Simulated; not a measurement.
# Bi4I4S4, r2SCAN: a self-consistent calculation at fixed positions

Program: an electronic-structure code (development build), plane waves with its own PAW datasets. The cell is a known structure type with other elements put in, at an estimated volume. It was generated, and needn't be a real material.

## Input

Lengths are in Å, energies in eV and positions fractional. Keys for the starting density, mixing and convergence are left out.

```yaml
crystal:
  lattice:
    - [8.526461, 0.0, 0.0]
    - [0.0, 4.137883, 0.0]
    - [0.0, 0.0, 10.367013]
  atoms:
    - { symbol: Bi, position: [0.87147, 0.25, 0.37255] }
    - { symbol: Bi, position: [0.62853, 0.75, 0.87255] }
    - { symbol: Bi, position: [0.37147, 0.25, 0.12745] }
    - { symbol: Bi, position: [0.12853, 0.75, 0.62745] }
    - { symbol: I, position: [0.01489, 0.75, 0.17185] }
    - { symbol: I, position: [0.48511, 0.25, 0.67185] }
    - { symbol: I, position: [0.51489, 0.75, 0.32815] }
    - { symbol: I, position: [0.98511, 0.25, 0.82815] }
    - { symbol: S, position: [0.1694, 0.25, 0.4485] }
    - { symbol: S, position: [0.3306, 0.75, 0.9485] }
    - { symbol: S, position: [0.6694, 0.25, 0.0515] }
    - { symbol: S, position: [0.8306, 0.75, 0.5515] }
kpoints:
  mp_grid: { grid: [2, 4, 2], shift: [0.5, 0.0, 0.0] }
magnetization:
  spin_polarized: false
scf:
  occupations: { method: fermi_dirac, width: 0.0175 }
  lower_state_search: "off"
hamiltonian:
  pseudopotentials: { kind: paw }
  xc: r2scan
basis:
  ecutwfc: 500
```

## Result

- Free energy: -83385.1127 eV per cell, -6948.7594 eV per atom (its zero depends on the PAW datasets)
- Energy extrapolated to zero smearing: -83385.1127 eV per cell
- Valence electrons: 152
- k-points at the start of the run: 6
- Spin: not polarised

Electrons near each atom are the smooth valence density's integral over a sphere (radii in Å: Bi 1.40, I 1.40, S 1.32). The spheres may overlap, only waves up to 11 Å⁻¹ are summed, and the values aren't ionic charges.

| Atom | Electrons |
|---|---|
| Bi 1 | 12.59 |
| Bi 2 | 12.59 |
| Bi 3 | 12.59 |
| Bi 4 | 12.59 |
| I 5 | 15.10 |
| I 6 | 15.10 |
| I 7 | 15.10 |
| I 8 | 15.10 |
| S 9 | 5.23 |
| S 10 | 5.23 |
| S 11 | 5.23 |
| S 12 | 5.23 |

Long-wave Fourier components of the smooth valence density, as its integral over the cell times exp(-iG·r), in electrons:

| h k l | d, Å | Re | Im |
|---|---|---|---|
| 1 0 1 | 6.585 | -5.51 | 0.00 |
| 1 0 -1 | 6.585 | -5.51 | 0.00 |
| 0 0 2 | 5.184 | -17.9 | 0.00 |
| 1 0 2 | 4.429 | -25.9 | 0.00 |
| 1 0 -2 | 4.429 | 25.9 | 0.00 |
| 2 0 0 | 4.263 | 40.2 | 0.00 |
| 2 0 1 | 3.943 | 16.2 | 0.00 |
| 2 0 -1 | 3.943 | -16.2 | 0.00 |
| 0 1 1 | 3.843 | 10.4 | 0.00 |
| 0 1 -1 | 3.843 | -10.4 | 0.00 |
| 1 1 1 | 3.504 | -5.24 | 0.00 |
| 1 1 -1 | 3.504 | -5.24 | 0.00 |
| 1 -1 1 | 3.504 | 5.24 | 0.00 |
| 1 -1 -1 | 3.504 | 5.24 | 0.00 |

This state isn't known to be the ground state.
